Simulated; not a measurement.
# Cd2Ti2O6, r2SCAN +U: a self-consistent calculation at fixed positions

Program: an electronic-structure code (development build), plane waves with its own PAW datasets. The cell matches entry 1010902 of the Crystallography Open Database, at 0.987 times its volume per atom.

## Input

Lengths are in Å, energies in eV and positions fractional. Keys for the starting density, mixing and convergence are left out.

```yaml
crystal:
  lattice:
    - [3.73336323, 0.0, 0.0]
    - [0.0, 3.73336323, 0.0]
    - [0.0, 0.0, 7.46672646]
  atoms:
    - { symbol: Cd, position: [0.0, 0.0, 0.0] }
    - { symbol: Cd, position: [0.0, 0.0, 0.5] }
    - { symbol: Ti, position: [0.5, 0.5, 0.25], spin: 1.0 }
    - { symbol: Ti, position: [0.5, 0.5, 0.75], spin: 1.0 }
    - { symbol: O, position: [0.0, 0.0, 0.25] }
    - { symbol: O, position: [0.0, 0.0, 0.75] }
    - { symbol: O, position: [0.5, 0.0, 0.0] }
    - { symbol: O, position: [0.5, 0.0, 0.5] }
    - { symbol: O, position: [0.0, 0.5, 0.0] }
    - { symbol: O, position: [0.0, 0.5, 0.5] }
kpoints:
  mp_grid: { grid: [5, 5, 3], shift: [0.0, 0.0, 0.0] }
magnetization:
  spin_polarized: true
scf:
  occupations: { method: tetrahedron }
hamiltonian:
  pseudopotentials: { kind: paw }
  xc: r2scan
  hubbard:
    projectors: all-electron-ortho-atomic
    sites: [{ species: Ti, l: d, u_eff: 6.87 }]
basis:
  ecutwfc: 500
```

## Result

- Free energy: -24938.3484 eV per cell, -2493.8348 eV per atom (its zero depends on the PAW datasets)
- Valence electrons: 100
- k-points at the start of the run: 12
- Spin: collinear
- Total spin moment of the cell: about 3.9 μB

Electrons near each atom are the smooth valence density's integral over a sphere (radii in Å: Cd 1.40, Ti 1.40, O 0.95). The spheres may overlap, only waves up to 11 Å⁻¹ are summed, and the values aren't ionic charges. The spin moments are the program's own, from other spheres that don't overlap.

| Atom | Electrons | Spin moment, μB |
|---|---|---|
| Cd 1 | 20.86 | 0.00 |
| Cd 2 | 20.86 | 0.00 |
| Ti 3 | 10.34 | 1.71 |
| Ti 4 | 10.34 | 1.71 |
| O 5 | 5.87 | 0.00 |
| O 6 | 5.87 | 0.00 |
| O 7 | 5.87 | 0.00 |
| O 8 | 5.87 | 0.00 |
| O 9 | 5.87 | 0.00 |
| O 10 | 5.87 | 0.00 |

Long-wave Fourier components of the smooth valence density, as the integral over the cell of the density times exp(-iG·r), in electrons:

| h k l | d, Å | Re | Im |
|---|---|---|---|
| 0 0 2 | 3.733 | 23.4 | 0.00 |
| 0 1 0 | 3.733 | 23.4 | 0.00 |
| 1 0 0 | 3.733 | 23.4 | 0.00 |
| 0 1 2 | 2.640 | 29.0 | 0.00 |
| 0 1 -2 | 2.640 | 29.0 | 0.00 |
| 1 0 2 | 2.640 | 29.0 | 0.00 |
| 1 0 -2 | 2.640 | 29.0 | 0.00 |
| 1 1 0 | 2.640 | 29.0 | 0.00 |
| 1 -1 0 | 2.640 | 29.0 | 0.00 |
| 1 1 2 | 2.155 | -10.8 | 0.00 |
| 1 1 -2 | 2.155 | -10.8 | 0.00 |
| 1 -1 2 | 2.155 | -10.8 | 0.00 |
| 1 -1 -2 | 2.155 | -10.8 | 0.00 |
| 0 0 4 | 1.867 | 42.8 | 0.00 |

This state isn't known to be the ground state.
